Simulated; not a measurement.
# CoN, PBE: a self-consistent calculation at fixed positions

Program: an electronic-structure code (development build), plane waves with its own PAW datasets. The cell is a known structure type with other elements put in, at an estimated volume. It was generated, and needn't be a real material.

## Input

Lengths are in Å, energies in eV and positions fractional. Keys for the starting density, mixing and convergence are left out.

```yaml
crystal:
  lattice:
    - [0.0, 2.07775494, 2.07775494]
    - [2.07775494, 0.0, 2.07775494]
    - [2.07775494, 2.07775494, 0.0]
  atoms:
    - { symbol: Co, position: [0.0, 0.0, 0.0], spin: 4.0 }
    - { symbol: "N", position: [0.5, 0.5, 0.5] }
kpoints:
  mp_grid: { grid: [7, 7, 7], shift: [0.0, 0.0, 0.0] }
magnetization:
  spin_polarized: true
scf:
  occupations: { method: fermi_dirac, width: 0.0261 }
hamiltonian:
  pseudopotentials: { kind: paw }
  xc: pbe
basis:
  ecutwfc: 420
```

## Result

- Free energy: -5508.9817 eV per cell, -2754.4908 eV per atom (its zero depends on the PAW datasets)
- Energy extrapolated to zero smearing: -5508.9773 eV per cell
- Valence electrons: 22
- k-points at the start of the run: 20
- Spin: collinear
- Total spin moment of the cell: about 1.0 μB

Electrons near each atom are the smooth valence density's integral over a sphere (radii in Å: Co 1.39, N 1.02). The spheres may overlap, only waves up to 11 Å⁻¹ are summed, and the values aren't ionic charges. The spin moments are the program's own, from other spheres that don't overlap.

| Atom | Electrons | Spin moment, μB |
|---|---|---|
| Co 1 | 17.05 | 0.86 |
| N 2 | 4.81 | 0.07 |

Long-wave Fourier components of the smooth valence density, as its integral over the cell times exp(-iG·r), in electrons:

| h k l | d, Å | Re | Im |
|---|---|---|---|
| 0 0 1 | 2.399 | 8.33 | 0.00 |
| 0 1 0 | 2.399 | 8.33 | 0.00 |
| 1 0 0 | 2.399 | 8.33 | 0.00 |
| 1 1 1 | 2.399 | 8.33 | 0.00 |
| 0 1 1 | 2.078 | 12.0 | 0.00 |
| 1 0 1 | 2.078 | 12.0 | 0.00 |
| 1 1 0 | 2.078 | 12.0 | 0.00 |
| 0 1 -1 | 1.469 | 7.87 | 0.00 |
| 1 0 -1 | 1.469 | 7.87 | 0.00 |
| 1 1 2 | 1.469 | 7.87 | 0.00 |
| 1 2 1 | 1.469 | 7.87 | 0.00 |
| 1 -1 0 | 1.469 | 7.87 | 0.00 |
| 2 1 1 | 1.469 | 7.87 | 0.00 |
| 0 1 2 | 1.253 | 4.92 | 0.00 |

This state isn't known to be the ground state.
